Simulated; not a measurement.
# S8Tl4Au2As2, PBEsol: a self-consistent calculation at fixed positions

Program: an electronic-structure code (development build), plane waves with its own PAW datasets. The cell is a known structure type with other elements put in, at an estimated volume. It was generated, and needn't be a real material.

## Input

Lengths are in Å, energies in eV and positions fractional. Keys for the starting density, mixing and convergence are left out.

```yaml
crystal:
  lattice:
    - [6.585969, 0.0, 0.0]
    - [0.0, 6.800097, 0.0]
    - [-0.627762, 0.0, 9.352667]
  atoms:
    - { symbol: S, position: [0.8824, 0.4914, 0.2306] }
    - { symbol: S, position: [0.1176, 0.9914, 0.7694] }
    - { symbol: S, position: [0.1176, 0.5086, 0.7694] }
    - { symbol: S, position: [0.8824, 0.0086, 0.2306] }
    - { symbol: Tl, position: [0.4242, 0.25, 0.15382] }
    - { symbol: Tl, position: [0.5758, 0.75, 0.84618] }
    - { symbol: S, position: [0.302, 0.25, 0.5111] }
    - { symbol: S, position: [0.698, 0.75, 0.4889] }
    - { symbol: Au, position: [0.0, 0.5, 0.0] }
    - { symbol: Au, position: [0.0, 0.0, 0.0] }
    - { symbol: As, position: [0.2843, 0.25, 0.7296] }
    - { symbol: As, position: [0.7157, 0.75, 0.2704] }
    - { symbol: Tl, position: [0.7896, 0.25, 0.54139] }
    - { symbol: Tl, position: [0.2104, 0.75, 0.45861] }
    - { symbol: S, position: [0.5623, 0.25, 0.8456] }
    - { symbol: S, position: [0.4377, 0.75, 0.1544] }
kpoints:
  mp_grid: { grid: [3, 3, 2], shift: [0.5, 0.5, 0.0] }
magnetization:
  spin_polarized: false
scf:
  occupations: { method: fermi_dirac }
  lower_state_search: "off"
hamiltonian:
  pseudopotentials: { kind: paw }
  xc: pbesol
basis:
  ecutwfc: 420
```

## Result

- Free energy: -87904.4113 eV per cell, -5494.0257 eV per atom (its zero depends on the PAW datasets)
- Energy extrapolated to zero smearing: -87904.4111 eV per cell
- Valence electrons: 168
- k-points at the start of the run: 8
- Spin: not polarised

Electrons near each atom are the smooth valence density's integral over a sphere (radii in Å: S 1.32, Tl 1.40, Au 1.40, As 1.40). The spheres may overlap, only waves up to 11 Å⁻¹ are summed, and the values aren't ionic charges.

| Atom | Electrons |
|---|---|
| S 1 | 5.46 |
| S 2 | 5.46 |
| S 3 | 5.46 |
| S 4 | 5.46 |
| Tl 5 | 11.10 |
| Tl 6 | 11.10 |
| S 7 | 5.41 |
| S 8 | 5.41 |
| Au 9 | 17.85 |
| Au 10 | 17.85 |
| As 11 | 15.07 |
| As 12 | 15.07 |
| Tl 13 | 11.12 |
| Tl 14 | 11.12 |
| S 15 | 5.40 |
| S 16 | 5.40 |

Long-wave Fourier components of the smooth valence density, as its integral over the cell times exp(-iG·r), in electrons:

| h k l | d, Å | Re | Im |
|---|---|---|---|
| 0 0 1 | 9.353 | 20.6 | 0.00 |
| 1 0 0 | 6.571 | 16.3 | 0.00 |
| 1 0 -1 | 5.555 | -4.73 | 0.00 |
| 0 1 1 | 5.500 | 21.4 | 0.00 |
| 0 1 -1 | 5.500 | -21.4 | 0.00 |
| 1 0 1 | 5.215 | 39.0 | 0.00 |
| 1 1 0 | 4.725 | -18.3 | 0.00 |
| 1 -1 0 | 4.725 | 18.3 | 0.00 |
| 0 0 2 | 4.676 | 5.90 | 0.00 |
| 1 1 -1 | 4.302 | -12.3 | 0.00 |
| 1 -1 -1 | 4.302 | 12.3 | 0.00 |
| 1 1 1 | 4.138 | -6.86 | 0.00 |
| 1 -1 1 | 4.138 | 6.86 | 0.00 |
| 1 0 -2 | 3.937 | 37.8 | 0.00 |

This state isn't known to be the ground state.
